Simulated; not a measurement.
# Ti4O6, r2SCANh: a self-consistent calculation at fixed positions

Program: an electronic-structure code (development build), plane waves with its own PAW datasets. The cell matches entry 1010582 of the Crystallography Open Database, at 1.000 times its volume per atom.

## Input

Lengths are in Å, energies in eV and positions fractional. Keys for the starting density, mixing and convergence are left out.

```yaml
crystal:
  lattice:
    - [5.42, 0.0, 0.0]
    - [2.96542, 4.53682, 0.0]
    - [2.96542, 1.6044, 4.24365]
  atoms:
    - { symbol: Ti, position: [0.1, 0.1, 0.1] }
    - { symbol: Ti, position: [0.4, 0.4, 0.4] }
    - { symbol: Ti, position: [0.9, 0.9, 0.9] }
    - { symbol: Ti, position: [0.6, 0.6, 0.6] }
    - { symbol: O, position: [0.7, 0.8, 0.25] }
    - { symbol: O, position: [0.25, 0.7, 0.8] }
    - { symbol: O, position: [0.8, 0.25, 0.7] }
    - { symbol: O, position: [0.3, 0.2, 0.75] }
    - { symbol: O, position: [0.75, 0.3, 0.2] }
    - { symbol: O, position: [0.2, 0.75, 0.3] }
kpoints:
  mp_grid: { grid: [3, 3, 3], shift: [0, 0, 0] }
magnetization:
  spin_polarized: false
scf:
  occupations: { method: gaussian, width: 0.1092 }
hamiltonian:
  pseudopotentials: { kind: paw }
  xc: r2scanh
basis:
  ecutwfc: 500
```

## Result

The hybrid ran on the mesh above. Its free energy and density were then corrected to a 4×4×4 mesh, by adding the change that an r2SCAN run showed between the two meshes.

- Free energy: -13411.0311 eV per cell, -1341.1031 eV per atom (its zero depends on the PAW datasets)
- Valence electrons: 84
- k-points at the start of the run: 6
- Spin: not polarised

Electrons near each atom are the smooth valence density's integral over a sphere (radii in Å: Ti 1.40, O 0.95). The spheres may overlap, only waves up to 11 Å⁻¹ are summed, and the values aren't ionic charges.

| Atom | Electrons |
|---|---|
| Ti 1 | 15.61 |
| Ti 2 | 15.61 |
| Ti 3 | 15.61 |
| Ti 4 | 15.61 |
| O 5 | 6.43 |
| O 6 | 6.43 |
| O 7 | 6.43 |
| O 8 | 6.43 |
| O 9 | 6.43 |
| O 10 | 6.43 |

Long-wave Fourier components of the smooth valence density, as its integral over the cell times exp(-iG·r), in electrons:

| h k l | d, Å | Re | Im |
|---|---|---|---|
| 0 1 1 | 3.732 | 19.7 | 0.00 |
| 1 0 1 | 3.732 | 19.7 | 0.00 |
| 1 1 0 | 3.732 | 19.7 | 0.00 |
| 1 1 2 | 2.704 | -29.3 | 0.00 |
| 1 2 1 | 2.704 | -29.3 | 0.00 |
| 2 1 1 | 2.704 | -29.3 | 0.00 |
| 0 1 -1 | 2.579 | 17.2 | 0.00 |
| 1 0 -1 | 2.579 | 17.2 | 0.00 |
| 1 -1 0 | 2.579 | 17.2 | 0.00 |
| 2 2 2 | 2.264 | -40.3 | 0.00 |
| 0 2 1 | 2.241 | 8.71 | 0.00 |
| 1 0 2 | 2.241 | 8.71 | 0.00 |
| 0 1 2 | 2.241 | -8.71 | 0.00 |
| 1 2 0 | 2.241 | -8.71 | 0.00 |

This state isn't known to be the ground state.
